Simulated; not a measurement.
# Cs2O, r2SCAN: a self-consistent calculation at fixed positions

Program: an electronic-structure code (development build), plane waves with its own PAW datasets. The cell is strained, with displaced atoms. It was generated, and needn't be a real material.

## Input

Lengths are in Å, energies in eV and positions fractional. Keys for the starting density, mixing and convergence are left out.

```yaml
crystal:
  lattice:
    - [2.144896, 3.720333, -0.000797]
    - [-2.169172, 3.734349, -0.026644]
    - [0.046535, -2.508458, 6.386102]
  atoms:
    - { symbol: Cs, position: [0.2527, 0.266297, 0.764399] }
    - { symbol: Cs, position: [0.738013, 0.74622, 0.230257] }
    - { symbol: O, position: [0.000487, 0.003126, 0.002619] }
kpoints:
  mp_grid: { grid: [5, 5, 3], shift: [0.0, 0.0, 0.0] }
magnetization:
  spin_polarized: false
scf:
  occupations: { method: cold, width: 0.0101 }
  lower_state_search: "off"
hamiltonian:
  pseudopotentials: { kind: paw }
  xc: r2scan
basis:
  ecutwfc: 500
```

## Result

- Free energy: -11941.1548 eV per cell, -3980.3849 eV per atom (its zero depends on the PAW datasets)
- Energy extrapolated to zero smearing: -11941.1548 eV per cell
- Valence electrons: 24
- k-points at the start of the run: 38
- Spin: not polarised

Electrons near each atom are the smooth valence density's integral over a sphere (radii in Å: Cs 1.40, O 0.95). The spheres may overlap, only waves up to 11 Å⁻¹ are summed, and the values aren't ionic charges.

| Atom | Electrons |
|---|---|
| Cs 1 | 6.70 |
| Cs 2 | 6.71 |
| O 3 | 5.54 |

Long-wave Fourier components of the smooth valence density, as the integral over the cell of the density times exp(-iG·r), in electrons:

| h k l | d, Å | Re | Im |
|---|---|---|---|
| 0 0 1 | 6.377 | 7.54 | -0.09 |
| 0 1 0 | 3.665 | 4.82 | -0.08 |
| 1 1 -1 | 3.663 | 5.36 | -0.04 |
| 1 0 0 | 3.659 | 4.95 | -0.02 |
| 0 1 -1 | 3.503 | -2.73 | 0.42 |
| 1 1 0 | 3.464 | -2.62 | -0.04 |
| 1 0 -1 | 3.462 | -2.63 | -0.03 |
| 0 0 2 | 3.188 | -1.82 | -0.37 |
| 1 1 -2 | 2.950 | 10.3 | -0.21 |
| 1 0 1 | 2.947 | 10.3 | 0.17 |
| 0 1 1 | 2.928 | 10.1 | -0.29 |
| 0 1 -2 | 2.695 | 3.67 | 0.09 |
| 1 1 1 | 2.660 | 3.36 | -0.17 |
| 1 0 -2 | 2.659 | 3.56 | 0.13 |

This state isn't known to be the ground state.
